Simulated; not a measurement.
# Ba2Gd2Cu2Se6, PBE: a self-consistent calculation at fixed positions

Program: an electronic-structure code (development build), plane waves with its own PAW datasets. The cell is strained, with displaced atoms. It was generated, and needn't be a real material.

## Input

Lengths are in Å, energies in eV and positions fractional. Keys for the starting density, mixing and convergence are left out.

```yaml
crystal:
  lattice:
    - [4.140295, -0.085853, -0.030397]
    - [2.212694, -6.924588, 0.016624]
    - [0.077514, 0.048875, -10.72337]
  atoms:
    - { symbol: Ba, position: [0.760634, 0.499162, 0.753785] }
    - { symbol: Ba, position: [0.234253, 0.502252, 0.254051] }
    - { symbol: Gd, position: [0.99863, 0.003627, 0.998449] }
    - { symbol: Gd, position: [0.007145, 0.999608, 0.495621] }
    - { symbol: Cu, position: [0.441942, 0.088892, 0.754371] }
    - { symbol: Cu, position: [0.583827, 0.919075, 0.244611] }
    - { symbol: Se, position: [0.356953, 0.286769, 0.94956] }
    - { symbol: Se, position: [0.631017, 0.738425, 0.443264] }
    - { symbol: Se, position: [0.636724, 0.734395, 0.074836] }
    - { symbol: Se, position: [0.396338, 0.259729, 0.565194] }
    - { symbol: Se, position: [0.065573, 0.870362, 0.751985] }
    - { symbol: Se, position: [0.919866, 0.157795, 0.256111] }
kpoints:
  mp_grid: { grid: [5, 3, 2], shift: [0.0, 0.5, 0.5] }
magnetization:
  spin_polarized: false
scf:
  occupations: { method: fermi_dirac }
  lower_state_search: "off"
hamiltonian:
  pseudopotentials: { kind: paw }
  xc: pbe
basis:
  ecutwfc: 420
```

## Result

- Free energy: -76632.3661 eV per cell, -6386.0305 eV per atom (its zero depends on the PAW datasets)
- Energy extrapolated to zero smearing: -76631.5059 eV per cell
- Valence electrons: 190
- k-points at the start of the run: 15
- Spin: not polarised

Electrons near each atom are the smooth valence density's integral over a sphere (radii in Å: Ba 1.40, Gd 1.40, Cu 1.40, Se 1.40). The spheres may overlap, only waves up to 11 Å⁻¹ are summed, and the values aren't ionic charges.

| Atom | Electrons |
|---|---|
| Ba 1 | 7.36 |
| Ba 2 | 7.39 |
| Gd 3 | 15.83 |
| Gd 4 | 15.89 |
| Cu 5 | 18.59 |
| Cu 6 | 18.66 |
| Se 7 | 15.10 |
| Se 8 | 15.15 |
| Se 9 | 15.22 |
| Se 10 | 15.16 |
| Se 11 | 15.16 |
| Se 12 | 15.14 |

Long-wave Fourier components of the smooth valence density, as its integral over the cell times exp(-iG·r), in electrons:

| h k l | d, Å | Re | Im |
|---|---|---|---|
| 0 0 1 | 10.722 | 0.53 | -1.73 |
| 0 1 0 | 6.877 | 58.3 | -2.35 |
| 0 1 -1 | 5.814 | -18.9 | -1.51 |
| 0 1 1 | 5.763 | 15.2 | 0.35 |
| 0 0 2 | 5.361 | -6.77 | -1.14 |
| 0 1 -2 | 4.248 | -12.8 | -0.06 |
| 0 1 2 | 4.208 | -9.66 | 0.41 |
| 1 1 0 | 4.008 | -16.6 | 3.76 |
| 1 0 0 | 3.917 | -14.8 | 4.23 |
| 1 1 1 | 3.769 | -20.2 | 3.13 |
| 1 1 -1 | 3.740 | 16.4 | -1.53 |
| 1 0 1 | 3.700 | 29.7 | -2.46 |
| 1 0 -1 | 3.660 | -27.1 | -1.04 |
| 0 0 3 | 3.574 | -2.83 | -2.03 |

This state isn't known to be the ground state.
